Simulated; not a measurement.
# Ge4Ir4Ca3, PBE: a self-consistent calculation at fixed positions

Program: an electronic-structure code (development build), plane waves with its own PAW datasets. The cell is a known structure type with other elements put in, then strained and with its atoms displaced. It was generated, and needn't be a real material.

## Input

Lengths are in Å, energies in eV and positions fractional. Keys for the starting density, mixing and convergence are left out.

```yaml
crystal:
  lattice:
    - [-3.730841, 3.636176, 3.785835]
    - [3.693994, -3.637607, 3.750419]
    - [3.803359, 3.710125, -3.787266]
  atoms:
    - { symbol: Ge, position: [0.624049, 0.636533, 0.605337] }
    - { symbol: Ge, position: [0.390033, 0.986297, 0.022297] }
    - { symbol: Ge, position: [2.9e-05, 0.986807, 0.36288] }
    - { symbol: Ge, position: [0.953017, 0.362044, 0.969139] }
    - { symbol: Ir, position: [0.284103, 0.271184, 0.282833] }
    - { symbol: Ir, position: [0.730173, 0.018781, 0.995723] }
    - { symbol: Ir, position: [0.034062, 0.985297, 0.731989] }
    - { symbol: Ir, position: [0.997084, 0.751389, 0.043339] }
    - { symbol: Ca, position: [0.025037, 0.511039, 0.522295] }
    - { symbol: Ca, position: [0.497906, 0.033411, 0.509423] }
    - { symbol: Ca, position: [0.49513, 0.460794, 0.975199] }
kpoints:
  mp_grid: { grid: [4, 4, 4], shift: [0.0, 0.5, 0.0] }
magnetization:
  spin_polarized: false
scf:
  occupations: { method: fermi_dirac }
  lower_state_search: "off"
hamiltonian:
  pseudopotentials: { kind: paw }
  xc: pbe
basis:
  ecutwfc: 420
```

## Result

- Free energy: -70376.4468 eV per cell, -6397.8588 eV per atom (its zero depends on the PAW datasets)
- Energy extrapolated to zero smearing: -70376.3736 eV per cell
- Valence electrons: 154
- k-points at the start of the run: 32
- Spin: not polarised

Electrons near each atom are the smooth valence density's integral over a sphere (radii in Å: Ge 1.40, Ir 1.40, Ca 1.40). The spheres may overlap, only waves up to 11 Å⁻¹ are summed, and the values aren't ionic charges.

| Atom | Electrons |
|---|---|
| Ge 1 | 13.43 |
| Ge 2 | 13.65 |
| Ge 3 | 13.90 |
| Ge 4 | 13.46 |
| Ir 5 | 16.29 |
| Ir 6 | 16.36 |
| Ir 7 | 16.20 |
| Ir 8 | 16.48 |
| Ca 9 | 8.52 |
| Ca 10 | 8.64 |
| Ca 11 | 8.54 |

Long-wave Fourier components of the smooth valence density, as the integral over the cell of the density times exp(-iG·r), in electrons:

| h k l | d, Å | Re | Im |
|---|---|---|---|
| 1 0 -1 | 5.341 | 22.1 | 6.51 |
| 0 0 1 | 5.298 | 21.9 | -1.55 |
| 0 1 0 | 5.289 | 27.1 | -1.31 |
| 0 1 -1 | 5.261 | 21.9 | 0.78 |
| 1 0 0 | 5.259 | 21.0 | 0.16 |
| 1 -1 0 | 5.196 | 20.7 | -9.06 |
| 1 1 -1 | 3.768 | -14.6 | -1.68 |
| 1 -1 -1 | 3.748 | -16.6 | 2.61 |
| 1 -1 1 | 3.673 | -24.2 | -3.05 |
| 1 0 -2 | 3.083 | -14.7 | 8.00 |
| 1 1 -2 | 3.081 | -13.5 | -5.09 |
| 0 1 1 | 3.063 | -4.25 | -6.31 |
| 1 1 0 | 3.060 | -7.19 | 1.90 |
| 2 0 -1 | 3.060 | -16.6 | 10.7 |

This state isn't known to be the ground state.
